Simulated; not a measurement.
# CsCdN3O6, PBE: a self-consistent calculation at fixed positions

Program: an electronic-structure code (development build), plane waves with its own PAW datasets. The cell is strained, with displaced atoms. It was generated, and needn't be a real material.

## Input

Lengths are in Å, energies in eV and positions fractional. Keys for the starting density, mixing and convergence are left out.

```yaml
crystal:
  lattice:
    - [5.46306, -0.006138, 0.004895]
    - [-0.006138, 5.520526, 0.019817]
    - [0.004895, 0.019817, 5.489361]
  atoms:
    - { symbol: Cs, position: [0.011821, 0.990906, 0.984614] }
    - { symbol: Cd, position: [0.527435, 0.487814, 0.499238] }
    - { symbol: "N", position: [0.005997, 0.498126, 0.487672] }
    - { symbol: "N", position: [0.494669, 0.000125, 0.504298] }
    - { symbol: "N", position: [0.481128, 0.511363, 0.000372] }
    - { symbol: O, position: [0.99152, 0.222305, 0.480831] }
    - { symbol: O, position: [0.007884, 0.771899, 0.520052] }
    - { symbol: O, position: [0.483023, 0.998657, 0.251467] }
    - { symbol: O, position: [0.503906, 0.000533, 0.762951] }
    - { symbol: O, position: [0.237993, 0.503054, 0.99499] }
    - { symbol: O, position: [0.765002, 0.488898, 0.004757] }
kpoints:
  mp_grid: { grid: [4, 3, 4], shift: [0.5, 0.5, 0.0] }
magnetization:
  spin_polarized: false
scf:
  occupations: { method: fermi_dirac }
  lower_state_search: "off"
hamiltonian:
  pseudopotentials: { kind: paw }
  xc: pbe
basis:
  ecutwfc: 420
```

## Result

- Free energy: -18457.9851 eV per cell, -1677.9986 eV per atom (its zero depends on the PAW datasets)
- Energy extrapolated to zero smearing: -18457.7490 eV per cell
- Valence electrons: 80
- k-points at the start of the run: 24
- Spin: not polarised

Electrons near each atom are the smooth valence density's integral over a sphere (radii in Å: Cs 1.40, Cd 1.40, N 1.02, O 0.95). The spheres may overlap, only waves up to 11 Å⁻¹ are summed, and the values aren't ionic charges.

| Atom | Electrons |
|---|---|
| Cs 1 | 6.73 |
| Cd 2 | 18.46 |
| N 3 | 4.67 |
| N 4 | 5.05 |
| N 5 | 5.02 |
| O 6 | 5.43 |
| O 7 | 5.44 |
| O 8 | 5.56 |
| O 9 | 5.52 |
| O 10 | 5.66 |
| O 11 | 5.39 |

Long-wave Fourier components of the smooth valence density, as its integral over the cell times exp(-iG·r), in electrons:

| h k l | d, Å | Re | Im |
|---|---|---|---|
| 0 1 0 | 5.520 | -13.6 | -0.91 |
| 0 0 1 | 5.489 | -15.0 | 0.30 |
| 1 0 0 | 5.463 | -14.0 | 1.34 |
| 0 1 1 | 3.906 | 4.06 | 2.44 |
| 1 -1 0 | 3.887 | 5.66 | -3.99 |
| 1 1 0 | 3.879 | 8.06 | -1.89 |
| 0 1 -1 | 3.878 | 6.42 | 0.59 |
| 1 0 1 | 3.876 | 6.41 | -2.95 |
| 1 0 -1 | 3.869 | 6.90 | -3.18 |
| 1 -1 -1 | 3.178 | -3.29 | 3.18 |
| 1 1 1 | 3.177 | -5.33 | 1.68 |
| 1 -1 1 | 3.167 | -2.62 | 4.03 |
| 1 1 -1 | 3.158 | -1.38 | 0.87 |
| 0 2 0 | 2.760 | 31.8 | 1.96 |

This state isn't known to be the ground state.
